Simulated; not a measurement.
# Ge3Pt7Si2, a composed functional: a self-consistent calculation at fixed positions

Program: an electronic-structure code (development build), plane waves with its own PAW datasets. The cell is a known structure type with other elements put in, at an estimated volume. It was generated, and needn't be a real material.

## Input

Lengths are in Å, energies in eV and positions fractional. Keys for the starting density, mixing and convergence are left out.

```yaml
crystal:
  lattice:
    - [5.343148, 0.0, 0.0]
    - [-2.671574, 4.627303, 0.0]
    - [-2.671574, 1.542431, 7.350693]
  atoms:
    - { symbol: Ge, position: [0.14405, 0.85595, 0.43215] }
    - { symbol: Ge, position: [0.85595, 0.14405, 0.56785] }
    - { symbol: Ge, position: [0.0, 0.0, 0.0] }
    - { symbol: Pt, position: [0.564, 0.436, 0.19626] }
    - { symbol: Pt, position: [0.564, 0.93174, 0.19626] }
    - { symbol: Pt, position: [0.06826, 0.436, 0.19626] }
    - { symbol: Pt, position: [0.436, 0.564, 0.80374] }
    - { symbol: Pt, position: [0.93174, 0.564, 0.80374] }
    - { symbol: Pt, position: [0.436, 0.06826, 0.80374] }
    - { symbol: Pt, position: [0.5, 0.5, 0.5] }
    - { symbol: Si, position: [0.331, 0.669, 0.993] }
    - { symbol: Si, position: [0.669, 0.331, 0.007] }
kpoints:
  mp_grid: { grid: [4, 4, 3], shift: [0.0, 0.0, 0.0] }
magnetization:
  spin_polarized: false
scf:
  occupations: { method: fermi_dirac }
  lower_state_search: "off"
hamiltonian:
  pseudopotentials: { kind: paw }
  xc: { exchange: r2scan, correlation: pbesol }
basis:
  ecutwfc: 500
```

## Result

- Free energy: -102052.7886 eV per cell, -8504.3991 eV per atom (its zero depends on the PAW datasets)
- Energy extrapolated to zero smearing: -102052.6920 eV per cell
- Valence electrons: 176
- k-points at the start of the run: 17
- Spin: not polarised

Electrons near each atom are the smooth valence density's integral over a sphere (radii in Å: Ge 1.40, Pt 1.40, Si 1.40). The spheres may overlap, only waves up to 11 Å⁻¹ are summed, and the values aren't ionic charges.

| Atom | Electrons |
|---|---|
| Ge 1 | 12.54 |
| Ge 2 | 12.54 |
| Ge 3 | 12.66 |
| Pt 4 | 17.75 |
| Pt 5 | 17.76 |
| Pt 6 | 17.76 |
| Pt 7 | 17.75 |
| Pt 8 | 17.76 |
| Pt 9 | 17.76 |
| Pt 10 | 17.18 |
| Si 11 | 6.89 |
| Si 12 | 6.89 |

Long-wave Fourier components of the smooth valence density, as its integral over the cell times exp(-iG·r), in electrons:

| h k l | d, Å | Re | Im |
|---|---|---|---|
| 0 0 1 | 7.351 | 12.1 | 0.00 |
| 1 0 0 | 4.529 | -17.3 | 0.00 |
| 1 -1 -1 | 4.529 | -17.3 | 0.00 |
| 0 1 0 | 4.529 | -17.3 | 0.00 |
| 0 1 1 | 4.267 | -0.58 | 0.00 |
| 1 0 -1 | 4.267 | -0.58 | 0.00 |
| 1 -1 0 | 4.267 | -0.58 | 0.00 |
| 0 0 2 | 3.675 | -18.6 | 0.00 |
| 1 0 1 | 3.544 | 3.76 | 0.00 |
| 1 -1 -2 | 3.544 | 3.75 | 0.00 |
| 0 1 -1 | 3.544 | 3.76 | 0.00 |
| 0 1 2 | 3.193 | 4.43 | 0.00 |
| 1 0 -2 | 3.193 | 4.43 | 0.00 |
| 1 -1 1 | 3.193 | 4.43 | 0.00 |

This state isn't known to be the ground state.
